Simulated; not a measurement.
# Zr2Mn4, a composed functional: a self-consistent calculation at fixed positions

Program: an electronic-structure code (development build), plane waves with its own PAW datasets. The cell is a known structure type with other elements put in, at an estimated volume. It was generated, and needn't be a real material.

## Input

Lengths are in Å, energies in eV and positions fractional. Keys for the starting density, mixing and convergence are left out.

```yaml
crystal:
  lattice:
    - [0.0, 3.66296, 3.66296]
    - [3.66296, 0.0, 3.66296]
    - [3.66296, 3.66296, 0.0]
  atoms:
    - { symbol: Zr, position: [0.0, 0.0, 0.0], spin: 0.0 }
    - { symbol: Zr, position: [0.25, 0.25, 0.25], spin: 0.0 }
    - { symbol: Mn, position: [0.625, 0.625, 0.625], spin: 4.5 }
    - { symbol: Mn, position: [0.125, 0.625, 0.625], spin: -4.5 }
    - { symbol: Mn, position: [0.625, 0.625, 0.125], spin: 4.5 }
    - { symbol: Mn, position: [0.625, 0.125, 0.625], spin: -4.5 }
kpoints:
  mp_grid: { grid: [4, 4, 4], shift: [0, 0, 0] }
magnetization:
  spin_polarized: true
scf:
  occupations: { method: fermi_dirac }
hamiltonian:
  pseudopotentials: { kind: paw }
  xc: { exchange: pbe, correlation: pbe, exx: { coeff: 0.312 } }
basis:
  ecutwfc: 420
```

## Result

- Free energy: -23964.5386 eV per cell, -3994.0898 eV per atom (its zero depends on the PAW datasets)
- Energy extrapolated to zero smearing: -23964.5277 eV per cell
- Valence electrons: 84
- k-points at the start of the run: 18
- Spin: collinear
- Total spin moment of the cell: about 0.1 μB

Electrons near each atom are the smooth valence density's integral over a sphere (radii in Å: Zr 1.40, Mn 1.40). The spheres may overlap, only waves up to 11 Å⁻¹ are summed, and the values aren't ionic charges. The spin moments are the program's own, from other spheres that don't overlap.

| Atom | Electrons | Spin moment, μB |
|---|---|---|
| Zr 1 | 10.01 | 0.00 |
| Zr 2 | 10.01 | 0.00 |
| Mn 3 | 14.52 | 3.94 |
| Mn 4 | 14.52 | -3.93 |
| Mn 5 | 14.52 | 3.94 |
| Mn 6 | 14.52 | -3.93 |

Long-wave Fourier components of the smooth valence density, as its integral over the cell times exp(-iG·r), in electrons:

| h k l | d, Å | Re | Im |
|---|---|---|---|
| 1 1 1 | 4.230 | -9.17 | -9.17 |
| 0 1 0 | 4.230 | -9.17 | 9.17 |
| 1 0 0 | 4.230 | -9.17 | 9.17 |
| 0 0 1 | 4.230 | -9.17 | 9.17 |
| 1 2 1 | 2.590 | 9.49 | 0.00 |
| 2 1 1 | 2.590 | 9.49 | 0.00 |
| 0 1 -1 | 2.590 | 9.49 | 0.00 |
| 1 0 -1 | 2.590 | 9.49 | 0.00 |
| 1 1 2 | 2.590 | 9.70 | 0.00 |
| 1 -1 0 | 2.590 | 9.72 | 0.00 |
| 1 2 0 | 2.209 | 15.4 | 15.4 |
| 1 2 2 | 2.209 | 15.4 | -15.4 |
| 2 1 0 | 2.209 | 15.4 | 15.4 |
| 2 1 2 | 2.209 | 15.4 | -15.4 |

This state isn't known to be the ground state.
